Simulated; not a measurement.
# I2Br4Cs2Ir, PBE: a self-consistent calculation at fixed positions

Program: an electronic-structure code (development build), plane waves with its own PAW datasets. The cell is a known structure type with other elements put in, then strained and with its atoms displaced. It was generated, and needn't be a real material.

## Input

Lengths are in Å, energies in eV and positions fractional. Keys for the starting density, mixing and convergence are left out.

```yaml
crystal:
  lattice:
    - [-4.238923, 4.237923, 4.581336]
    - [4.25199, -4.287935, 4.63849]
    - [4.185074, 4.234085, -4.62665]
  atoms:
    - { symbol: I, position: [0.363631, 0.355111, 0.986949] }
    - { symbol: I, position: [0.671002, 0.623349, 0.970583] }
    - { symbol: Br, position: [0.233968, 0.232912, 0.428433] }
    - { symbol: Br, position: [0.21659, 0.811305, 0.990662] }
    - { symbol: Br, position: [0.834033, 0.846348, 0.624493] }
    - { symbol: Br, position: [0.836454, 0.260923, 0.010507] }
    - { symbol: Cs, position: [0.742765, 0.236421, 0.440784] }
    - { symbol: Cs, position: [0.259034, 0.705181, 0.491758] }
    - { symbol: Ir, position: [0.989381, 0.993761, 0.015835] }
kpoints:
  mp_grid: { grid: [3, 3, 3], shift: [0.0, 0.0, 0.0] }
magnetization:
  spin_polarized: false
scf:
  occupations: { method: fermi_dirac }
  lower_state_search: "off"
hamiltonian:
  pseudopotentials: { kind: paw }
  xc: pbe
basis:
  ecutwfc: 420
```

## Result

- Free energy: -49441.9177 eV per cell, -5493.5464 eV per atom (its zero depends on the PAW datasets)
- Energy extrapolated to zero smearing: -49441.7981 eV per cell
- Valence electrons: 97
- k-points at the start of the run: 14
- Spin: not polarised

Electrons near each atom are the smooth valence density's integral over a sphere (radii in Å: I 1.40, Br 1.40, Cs 1.40, Ir 1.40). The spheres may overlap, only waves up to 11 Å⁻¹ are summed, and the values aren't ionic charges.

| Atom | Electrons |
|---|---|
| I 1 | 15.06 |
| I 2 | 15.04 |
| Br 3 | 6.13 |
| Br 4 | 6.11 |
| Br 5 | 6.18 |
| Br 6 | 6.08 |
| Cs 7 | 6.68 |
| Cs 8 | 6.69 |
| Ir 9 | 15.85 |

Long-wave Fourier components of the smooth valence density, as its integral over the cell times exp(-iG·r), in electrons:

| h k l | d, Å | Re | Im |
|---|---|---|---|
| 0 1 -1 | 6.271 | 5.00 | 2.33 |
| 0 1 0 | 6.232 | -0.49 | -2.42 |
| 1 0 -1 | 6.215 | 4.98 | 5.74 |
| 1 0 0 | 6.205 | 4.99 | 1.32 |
| 1 -1 0 | 6.016 | 32.1 | -2.44 |
| 0 0 1 | 5.940 | 33.1 | 1.19 |
| 1 1 -1 | 4.610 | 13.0 | -1.96 |
| 1 -1 1 | 4.236 | 32.5 | -1.23 |
| 1 -1 -1 | 4.218 | 30.5 | -11.8 |
| 0 2 -1 | 3.676 | 16.1 | 3.98 |
| 1 1 -2 | 3.652 | 11.7 | 2.05 |
| 2 0 -1 | 3.642 | 12.3 | 4.10 |
| 1 1 0 | 3.632 | 15.6 | 2.79 |
| 1 -2 1 | 3.531 | -11.4 | -0.25 |

This state isn't known to be the ground state.
